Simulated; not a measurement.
# P6Sr2, Hartree-Fock: a self-consistent calculation at fixed positions

Program: an electronic-structure code (development build), plane waves with its own PAW datasets. The cell is strained, with displaced atoms. It was generated, and needn't be a real material.

## Input

Lengths are in Å, energies in eV and positions fractional. Keys for the starting density, mixing and convergence are left out.

```yaml
crystal:
  lattice:
    - [4.645237, 3.518925, -0.075378]
    - [4.723931, -3.618253, -0.20337]
    - [2.464395, -0.116125, -5.262915]
  atoms:
    - { symbol: P, position: [0.958673, 0.998081, 0.679387] }
    - { symbol: P, position: [0.013482, 0.960881, 0.297001] }
    - { symbol: Sr, position: [0.380324, 0.27006, 0.849668] }
    - { symbol: Sr, position: [0.693689, 0.680929, 0.15702] }
    - { symbol: P, position: [0.395062, 0.915077, 0.59711] }
    - { symbol: P, position: [0.088714, 0.626322, 0.308786] }
    - { symbol: P, position: [0.522802, 0.160097, 0.355691] }
    - { symbol: P, position: [0.848007, 0.374342, 0.743612] }
kpoints:
  mp_grid: { grid: [2, 2, 2], shift: [0, 0, 0] }
magnetization:
  spin_polarized: false
scf:
  occupations: { method: fermi_dirac, width: 0.0556 }
hamiltonian:
  pseudopotentials: { kind: paw }
  xc: hf
basis:
  ecutwfc: 420
```

## Result

The hybrid ran on the mesh above. Its free energy and density were then corrected to a 4×4×4 mesh, by adding the change that a PBE run showed between the two meshes.

- Free energy: -11457.4746 eV per cell, -1432.1843 eV per atom (its zero depends on the PAW datasets)
- Valence electrons: 50
- k-points at the start of the run: 8
- Spin: not polarised

Electrons near each atom are the smooth valence density's integral over a sphere (radii in Å: P 1.39, Sr 1.40). The spheres may overlap, only waves up to 11 Å⁻¹ are summed, and the values aren't ionic charges.

| Atom | Electrons |
|---|---|
| P 1 | 4.72 |
| P 2 | 4.96 |
| Sr 3 | 8.07 |
| Sr 4 | 8.07 |
| P 5 | 5.35 |
| P 6 | 4.98 |
| P 7 | 5.33 |
| P 8 | 4.49 |

Long-wave Fourier components of the smooth valence density, as its integral over the cell times exp(-iG·r), in electrons:

| h k l | d, Å | Re | Im |
|---|---|---|---|
| 0 1 0 | 5.439 | 3.07 | -0.95 |
| 1 0 0 | 5.417 | -2.46 | 1.79 |
| 0 0 1 | 5.185 | -0.88 | -0.85 |
| 0 1 1 | 4.548 | 5.76 | 0.46 |
| 1 0 1 | 4.369 | 2.09 | 0.37 |
| 1 1 1 | 4.352 | -3.35 | 1.73 |
| 1 1 0 | 4.183 | -4.86 | 1.85 |
| 1 -1 0 | 3.566 | 5.44 | -7.54 |
| 1 0 -1 | 3.330 | -6.75 | 3.12 |
| 0 1 -1 | 3.268 | -13.7 | -2.17 |
| 1 -1 -1 | 2.987 | 6.39 | 0.46 |
| 1 -1 1 | 2.892 | 6.16 | -1.91 |
| 1 2 1 | 2.877 | -0.10 | -0.51 |
| 1 1 2 | 2.853 | -10.1 | -1.17 |

This state isn't known to be the ground state.
